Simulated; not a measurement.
# W2Fe6, PBE with spin-orbit coupling: a self-consistent calculation at fixed positions

Program: an electronic-structure code (development build), plane waves with its own PAW datasets. The cell is a known structure type with other elements put in, at an estimated volume. It was generated, and needn't be a real material.

## Input

Lengths are in Å, energies in eV and positions fractional. Keys for the starting density, mixing and convergence are left out.

```yaml
crystal:
  lattice:
    - [5.257652, 0.0, 0.0]
    - [-2.628826, 4.553263, 0.0]
    - [0.0, 0.0, 4.219357]
  atoms:
    - { symbol: W, position: [0.3333, 0.6667, 0.25] }
    - { symbol: W, position: [0.6666, 0.3333, 0.75] }
    - { symbol: Fe, position: [0.8373, 0.6746, 0.25] }
    - { symbol: Fe, position: [0.1627, 0.8373, 0.75] }
    - { symbol: Fe, position: [0.3254, 0.1627, 0.25] }
    - { symbol: Fe, position: [0.1627, 0.3254, 0.75] }
    - { symbol: Fe, position: [0.8373, 0.1627, 0.25] }
    - { symbol: Fe, position: [0.6746, 0.8373, 0.75] }
kpoints:
  mp_grid: { grid: [4, 4, 4], shift: [0.0, 0.0, 0.5] }
magnetization:
  noncollinear: true
  spin_orbit: true
scf:
  occupations: { method: fermi_dirac, width: 0.1398 }
hamiltonian:
  pseudopotentials: { kind: paw_fr }
  xc: pbe
basis:
  ecutwfc: 420
```

## Result

- Free energy: -47702.4556 eV per cell, -5962.8069 eV per atom (its zero depends on the PAW datasets)
- Energy extrapolated to zero smearing: -47702.0510 eV per cell
- Valence electrons: 124
- k-points at the start of the run: 14
- Spin: spinor wavefunctions, with every site's spin moment under 0.01 μB

Electrons near each atom are the smooth valence density's integral over a sphere (radii in Å: W 1.40, Fe 1.40). The spheres may overlap, only waves up to 11 Å⁻¹ are summed, and the values aren't ionic charges.

| Atom | Electrons |
|---|---|
| W 1 | 12.55 |
| W 2 | 12.55 |
| Fe 3 | 16.08 |
| Fe 4 | 16.08 |
| Fe 5 | 16.08 |
| Fe 6 | 16.08 |
| Fe 7 | 16.08 |
| Fe 8 | 16.08 |

Long-wave Fourier components of the smooth valence density, as its integral over the cell times exp(-iG·r), in electrons:

| h k l | d, Å | Re | Im |
|---|---|---|---|
| 0 1 0 | 4.553 | 5.69 | 0.00 |
| 1 0 0 | 4.553 | 5.69 | 0.00 |
| 1 -1 0 | 4.553 | 5.69 | 0.00 |
| 0 1 1 | 3.095 | -5.96 | 0.00 |
| 0 1 -1 | 3.095 | 5.96 | 0.00 |
| 1 0 1 | 3.095 | 5.97 | 0.00 |
| 1 0 -1 | 3.095 | -5.97 | 0.00 |
| 1 -1 1 | 3.095 | -5.97 | 0.00 |
| 1 -1 -1 | 3.095 | 5.97 | 0.00 |
| 1 1 0 | 2.629 | -8.59 | 0.00 |
| 1 -2 0 | 2.629 | -8.59 | 0.00 |
| 2 -1 0 | 2.629 | -8.59 | 0.01 |
| 0 2 0 | 2.277 | -33.0 | 0.00 |
| 2 0 0 | 2.277 | -33.0 | 0.00 |

A later search on this cell and these settings reached a state 18 meV per atom lower, so the state above isn't the ground state.
